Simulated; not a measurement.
# K2H8B2, PBE: a self-consistent calculation at fixed positions

Program: an electronic-structure code (development build), plane waves with its own PAW datasets. The cell is strained, with displaced atoms. It was generated, and needn't be a real material.

## Input

Lengths are in Å, energies in eV and positions fractional. Keys for the starting density, mixing and convergence are left out.

```yaml
crystal:
  lattice:
    - [4.975477, -0.014329, 0.002005]
    - [-0.014329, 4.670329, 0.084213]
    - [0.002813, 0.118143, 6.597247]
  atoms:
    - { symbol: K, position: [0.762784, 0.240844, 0.244161] }
    - { symbol: K, position: [0.230511, 0.746676, 0.76201] }
    - { symbol: H, position: [0.253124, 0.534124, 0.139931] }
    - { symbol: H, position: [0.940381, 0.236254, 0.645575] }
    - { symbol: H, position: [0.265654, 0.949726, 0.125739] }
    - { symbol: H, position: [0.537036, 0.230538, 0.644752] }
    - { symbol: H, position: [0.740848, 0.445469, 0.851218] }
    - { symbol: H, position: [0.484649, 0.737372, 0.36598] }
    - { symbol: H, position: [0.739757, 0.035628, 0.858615] }
    - { symbol: H, position: [0.049217, 0.749064, 0.354717] }
    - { symbol: B, position: [0.754535, 0.249743, 0.745608] }
    - { symbol: B, position: [0.273582, 0.755068, 0.239236] }
kpoints:
  mp_grid: { grid: [4, 4, 3], shift: [0.0, 0.5, 0.5] }
magnetization:
  spin_polarized: false
scf:
  occupations: { method: fermi_dirac, width: 0.0219 }
  lower_state_search: "off"
hamiltonian:
  pseudopotentials: { kind: paw }
  xc: pbe
basis:
  ecutwfc: 420
```

## Result

- Free energy: -3518.6339 eV per cell, -293.2195 eV per atom (its zero depends on the PAW datasets)
- Energy extrapolated to zero smearing: -3518.6339 eV per cell
- Valence electrons: 32
- k-points at the start of the run: 24
- Spin: not polarised

Electrons near each atom are the smooth valence density's integral over a sphere (radii in Å: K 1.40, H 0.66, B 1.15). The spheres may overlap, only waves up to 11 Å⁻¹ are summed, and the values aren't ionic charges.

| Atom | Electrons |
|---|---|
| K 1 | 7.81 |
| K 2 | 7.81 |
| H 3 | 0.77 |
| H 4 | 0.84 |
| H 5 | 0.83 |
| H 6 | 0.74 |
| H 7 | 0.82 |
| H 8 | 0.70 |
| H 9 | 0.78 |
| H 10 | 0.71 |
| B 11 | 3.65 |
| B 12 | 3.36 |

Long-wave Fourier components of the smooth valence density, as its integral over the cell times exp(-iG·r), in electrons:

| h k l | d, Å | Re | Im |
|---|---|---|---|
| 0 0 1 | 6.594 | 1.00 | 0.14 |
| 1 0 0 | 4.975 | 0.82 | 0.28 |
| 0 1 0 | 4.668 | 0.44 | -0.04 |
| 1 0 1 | 3.974 | 5.07 | -0.05 |
| 1 0 -1 | 3.970 | -5.04 | -1.17 |
| 0 1 1 | 3.876 | -4.95 | 0.12 |
| 0 1 -1 | 3.747 | 4.96 | 0.66 |
| 1 -1 0 | 3.414 | -16.3 | 0.56 |
| 1 1 0 | 3.394 | 16.2 | 0.46 |
| 0 0 2 | 3.297 | -15.4 | 0.09 |
| 1 -1 -1 | 3.064 | -2.18 | 0.20 |
| 1 1 1 | 3.051 | -0.44 | 0.18 |
| 1 -1 1 | 3.001 | 0.64 | -0.29 |
| 1 1 -1 | 2.986 | 1.68 | -0.09 |

This state isn't known to be the ground state.
